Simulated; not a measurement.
# Hg2Ge2Ca, r2SCAN: a self-consistent calculation at fixed positions

Program: an electronic-structure code (development build), plane waves with its own PAW datasets. The cell is a known structure type with other elements put in, at an estimated volume. It was generated, and needn't be a real material.

## Input

Lengths are in Å, energies in eV and positions fractional. Keys for the starting density, mixing and convergence are left out.

```yaml
crystal:
  lattice:
    - [2.154353, 3.731448, 0.0]
    - [-2.154353, 3.731448, 0.0]
    - [0.0, 0.0, 7.294282]
  atoms:
    - { symbol: Hg, position: [0.3333, 0.3334, 0.6318] }
    - { symbol: Hg, position: [0.6667, 0.6666, 0.3682] }
    - { symbol: Ge, position: [0.3333, 0.3334, 0.2606] }
    - { symbol: Ge, position: [0.6667, 0.6666, 0.7394] }
    - { symbol: Ca, position: [0.0, 0.0, 0.0] }
kpoints:
  mp_grid: { grid: [5, 5, 3], shift: [0.0, 0.0, 0.0] }
magnetization:
  spin_polarized: false
scf:
  occupations: { method: fermi_dirac, width: 0.1145 }
  lower_state_search: "off"
hamiltonian:
  pseudopotentials: { kind: paw }
  xc: r2scan
basis:
  ecutwfc: 500
```

## Result

- Free energy: -38083.4583 eV per cell, -7616.6917 eV per atom (its zero depends on the PAW datasets)
- Energy extrapolated to zero smearing: -38083.4043 eV per cell
- Valence electrons: 78
- k-points at the start of the run: 24
- Spin: not polarised

Electrons near each atom are the smooth valence density's integral over a sphere (radii in Å: Hg 1.40, Ge 1.40, Ca 1.40). The spheres may overlap, only waves up to 11 Å⁻¹ are summed, and the values aren't ionic charges.

| Atom | Electrons |
|---|---|
| Hg 1 | 18.77 |
| Hg 2 | 18.77 |
| Ge 3 | 13.02 |
| Ge 4 | 13.02 |
| Ca 5 | 8.38 |

Long-wave Fourier components of the smooth valence density, as its integral over the cell times exp(-iG·r), in electrons:

| h k l | d, Å | Re | Im |
|---|---|---|---|
| 0 0 1 | 7.294 | -17.7 | 0.00 |
| 0 1 0 | 3.731 | -18.9 | 0.00 |
| 1 1 0 | 3.731 | -18.9 | 0.00 |
| 1 0 0 | 3.731 | -18.9 | 0.00 |
| 0 0 2 | 3.647 | -17.3 | 0.00 |
| 0 1 1 | 3.322 | 15.3 | 0.00 |
| 0 1 -1 | 3.322 | 16.2 | 0.00 |
| 1 1 1 | 3.322 | 16.2 | 0.00 |
| 1 1 -1 | 3.322 | 15.3 | 0.00 |
| 1 0 1 | 3.322 | 15.3 | 0.00 |
| 1 0 -1 | 3.322 | 16.2 | 0.00 |
| 0 1 2 | 2.608 | -2.23 | 0.00 |
| 0 1 -2 | 2.608 | 31.6 | 0.00 |
| 1 1 2 | 2.608 | 31.6 | 0.00 |

This state isn't known to be the ground state.
